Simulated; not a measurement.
# Li4C2O6, r2SCAN: a self-consistent calculation at fixed positions

Program: an electronic-structure code (development build), plane waves with its own PAW datasets. The cell is strained, with displaced atoms. It was generated, and needn't be a real material.

## Input

Lengths are in Å, energies in eV and positions fractional. Keys for the starting density, mixing and convergence are left out.

```yaml
crystal:
  lattice:
    - [4.267928, 2.60844, -0.032963]
    - [4.216489, -2.522051, 0.027255]
    - [2.628712, 0.094822, -5.884922]
  atoms:
    - { symbol: Li, position: [0.65239, 0.745077, 0.168591] }
    - { symbol: Li, position: [0.237079, 0.362053, 0.335245] }
    - { symbol: Li, position: [0.343162, 0.278051, 0.837813] }
    - { symbol: Li, position: [0.766487, 0.63113, 0.668957] }
    - { symbol: C, position: [0.063269, 0.907711, 0.754442] }
    - { symbol: C, position: [0.919594, 0.093454, 0.236629] }
    - { symbol: O, position: [0.308474, 0.674308, 0.750039] }
    - { symbol: O, position: [0.668977, 0.31602, 0.267505] }
    - { symbol: O, position: [0.079322, 0.220586, 0.686865] }
    - { symbol: O, position: [0.76934, 0.9396, 0.826008] }
    - { symbol: O, position: [0.919142, 0.771367, 0.307682] }
    - { symbol: O, position: [0.23728, 0.100478, 0.174574] }
kpoints:
  mp_grid: { grid: [4, 4, 3], shift: [0.0, 0.5, 0.5] }
magnetization:
  spin_polarized: false
scf:
  occupations: { method: fermi_dirac }
  lower_state_search: "off"
hamiltonian:
  pseudopotentials: { kind: paw }
  xc: r2scan
basis:
  ecutwfc: 500
```

## Result

- Free energy: -4741.5345 eV per cell, -395.1279 eV per atom (its zero depends on the PAW datasets)
- Energy extrapolated to zero smearing: -4741.5345 eV per cell
- Valence electrons: 56
- k-points at the start of the run: 24
- Spin: not polarised

Electrons near each atom are the smooth valence density's integral over a sphere (radii in Å: Li 1.40, C 1.06, O 0.95). The spheres may overlap, only waves up to 11 Å⁻¹ are summed, and the values aren't ionic charges.

| Atom | Electrons |
|---|---|
| Li 1 | 3.46 |
| Li 2 | 3.64 |
| Li 3 | 3.74 |
| Li 4 | 3.23 |
| C 5 | 5.47 |
| C 6 | 4.96 |
| O 7 | 6.06 |
| O 8 | 6.04 |
| O 9 | 5.79 |
| O 10 | 5.94 |
| O 11 | 5.76 |
| O 12 | 5.74 |

Long-wave Fourier components of the smooth valence density, as its integral over the cell times exp(-iG·r), in electrons:

| h k l | d, Å | Re | Im |
|---|---|---|---|
| 0 0 1 | 5.882 | 0.75 | -0.04 |
| 1 0 0 | 4.294 | 8.68 | -0.18 |
| 0 1 0 | 4.258 | 7.44 | -1.35 |
| 1 1 1 | 4.091 | -0.95 | 2.34 |
| 1 0 1 | 3.963 | 2.53 | 0.64 |
| 1 1 0 | 3.872 | 0.86 | 1.88 |
| 0 1 1 | 3.844 | -0.80 | 0.26 |
| 0 1 -1 | 3.156 | 9.72 | -0.03 |
| 1 0 -1 | 3.122 | -8.82 | -1.25 |
| 1 1 2 | 3.007 | -22.3 | 0.20 |
| 0 0 2 | 2.941 | -27.9 | 0.69 |
| 1 0 2 | 2.764 | -9.41 | -0.78 |
| 1 1 -1 | 2.758 | -0.55 | -0.94 |
| 0 1 2 | 2.692 | -6.02 | -0.30 |

This state isn't known to be the ground state.
